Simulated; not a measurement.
# Ce4Pd4Sn4, PBE: a self-consistent calculation at fixed positions

Program: an electronic-structure code (development build), plane waves with its own PAW datasets. The cell is a slab in vacuum. It was generated, and needn't be a real material.

## Input

Lengths are in Å, energies in eV and positions fractional. Keys for the starting density, mixing and convergence are left out.

```yaml
crystal:
  lattice:
    - [4.65465, 0.0, 0.0]
    - [0.198512, -7.573663, 0.0]
    - [0.0, 0.0, 23.79432554]
  atoms:
    - { symbol: Ce, position: [0.26689, 0.488506, 0.5306412] }
    - { symbol: Ce, position: [0.738232, 0.512645, 0.39213046] }
    - { symbol: Ce, position: [0.742103, 0.020285, 0.35722803] }
    - { symbol: Ce, position: [0.211659, 0.02956, 0.55799476] }
    - { symbol: Pd, position: [0.260359, 0.720844, 0.64277197] }
    - { symbol: Pd, position: [0.729909, 0.360398, 0.5917821] }
    - { symbol: Pd, position: [0.727565, 0.792939, 0.48446841] }
    - { symbol: Pd, position: [0.220401, 0.194626, 0.43788806] }
    - { symbol: Sn, position: [0.263564, 0.817648, 0.42751503] }
    - { symbol: Sn, position: [0.707522, 0.205748, 0.48642321] }
    - { symbol: Sn, position: [0.727818, 0.719287, 0.59505196] }
    - { symbol: Sn, position: [0.242173, 0.325602, 0.6388268] }
kpoints:
  mp_grid: { grid: [4, 3, 1], shift: [0.5, 0.5, 0.0] }
magnetization:
  spin_polarized: false
scf:
  occupations: { method: fermi_dirac }
  lower_state_search: "off"
hamiltonian:
  pseudopotentials: { kind: paw }
  xc: pbe
efield:
  axis: 3
  dipole_correction: true
basis:
  ecutwfc: 420
```

## Result

- Free energy: -78292.9879 eV per cell, -6524.4157 eV per atom (its zero depends on the PAW datasets)
- Energy extrapolated to zero smearing: -78292.3851 eV per cell
- Valence electrons: 176
- k-points at the start of the run: 6
- Spin: not polarised

Electrons near each atom are the smooth valence density's integral over a sphere (radii in Å: Ce 1.40, Pd 1.40, Sn 1.40). The spheres may overlap, only waves up to 11 Å⁻¹ are summed, and the values aren't ionic charges.

| Atom | Electrons |
|---|---|
| Ce 1 | 9.43 |
| Ce 2 | 9.27 |
| Ce 3 | 9.29 |
| Ce 4 | 9.34 |
| Pd 5 | 17.28 |
| Pd 6 | 17.48 |
| Pd 7 | 17.34 |
| Pd 8 | 17.36 |
| Sn 9 | 12.40 |
| Sn 10 | 12.51 |
| Sn 11 | 12.45 |
| Sn 12 | 12.40 |

Long-wave Fourier components of the smooth valence density, as the integral over the cell of the density times exp(-iG·r), in electrons:

| h k l | d, Å | Re | Im |
|---|---|---|---|
| 0 0 1 | 23.794 | -146 | 16.2 |
| 0 0 2 | 11.897 | 75.6 | -19.9 |
| 0 0 3 | 7.931 | -5.63 | 7.52 |
| 0 1 0 | 7.574 | -3.35 | 1.40 |
| 0 1 1 | 7.217 | -3.35 | -18.5 |
| 0 1 -1 | 7.217 | 5.13 | 19.2 |
| 0 1 2 | 6.389 | 9.85 | 22.6 |
| 0 1 -2 | 6.389 | 0.74 | -30.7 |
| 0 0 4 | 5.949 | -30.8 | 13.3 |
| 0 1 3 | 5.478 | -12.6 | -14.9 |
| 0 1 -3 | 5.478 | -11.5 | 27.0 |
| 0 0 5 | 4.759 | 29.2 | -29.5 |
| 0 1 4 | 4.678 | 11.4 | 5.28 |
| 0 1 -4 | 4.678 | 20.0 | -12.7 |

This state isn't known to be the ground state. Spin polarisation was switched off, and a magnetic state may lie much lower.
